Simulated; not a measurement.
# Ca2H2I2, PBE: a self-consistent calculation at fixed positions

Program: an electronic-structure code (development build), plane waves with its own PAW datasets. The cell is strained, with displaced atoms. It was generated, and needn't be a real material.

## Input

Lengths are in Å, energies in eV and positions fractional. Keys for the starting density, mixing and convergence are left out.

```yaml
crystal:
  lattice:
    - [4.137206, -0.016978, -0.02444]
    - [-0.016978, 4.081818, -0.021257]
    - [-0.053677, -0.046685, 8.883824]
  atoms:
    - { symbol: Ca, position: [0.084358, 0.530726, 0.175888] }
    - { symbol: Ca, position: [0.512453, 0.98912, 0.824888] }
    - { symbol: H, position: [0.933683, 0.001689, 0.987897] }
    - { symbol: H, position: [0.511488, 0.539173, 0.033982] }
    - { symbol: I, position: [0.055955, 0.501486, 0.644182] }
    - { symbol: I, position: [0.494249, 0.983478, 0.353688] }
kpoints:
  mp_grid: { grid: [4, 5, 2], shift: [0.5, 0.5, 0.5] }
magnetization:
  spin_polarized: false
scf:
  occupations: { method: fermi_dirac }
  lower_state_search: "off"
hamiltonian:
  pseudopotentials: { kind: paw }
  xc: pbe
basis:
  ecutwfc: 420
```

## Result

- Free energy: -18696.9442 eV per cell, -3116.1574 eV per atom (its zero depends on the PAW datasets)
- Energy extrapolated to zero smearing: -18696.9442 eV per cell
- Valence electrons: 56
- k-points at the start of the run: 20
- Spin: not polarised

Electrons near each atom are the smooth valence density's integral over a sphere (radii in Å: Ca 1.40, H 0.66, I 1.40). The spheres may overlap, only waves up to 11 Å⁻¹ are summed, and the values aren't ionic charges.

| Atom | Electrons |
|---|---|
| Ca 1 | 8.37 |
| Ca 2 | 8.31 |
| H 3 | 0.62 |
| H 4 | 0.62 |
| I 5 | 15.14 |
| I 6 | 15.17 |

Long-wave Fourier components of the smooth valence density, as its integral over the cell times exp(-iG·r), in electrons:

| h k l | d, Å | Re | Im |
|---|---|---|---|
| 0 0 1 | 8.883 | -9.24 | -0.31 |
| 0 0 2 | 4.441 | -13.3 | -0.30 |
| 1 0 0 | 4.137 | -1.78 | -7.40 |
| 0 1 0 | 4.082 | 0.07 | 3.47 |
| 1 0 -1 | 3.768 | 0.38 | -5.92 |
| 1 0 1 | 3.733 | -0.67 | 9.86 |
| 0 1 -1 | 3.724 | -1.41 | 7.28 |
| 0 1 1 | 3.694 | 1.94 | -6.93 |
| 1 0 -2 | 3.046 | 6.57 | 30.1 |
| 0 1 -2 | 3.021 | 0.12 | -30.1 |
| 1 0 2 | 3.009 | -4.88 | -24.1 |
| 0 1 2 | 2.990 | -0.47 | 27.8 |
| 0 0 3 | 2.961 | 8.90 | 0.16 |
| 1 -1 0 | 2.918 | -28.2 | 7.06 |

This state isn't known to be the ground state.
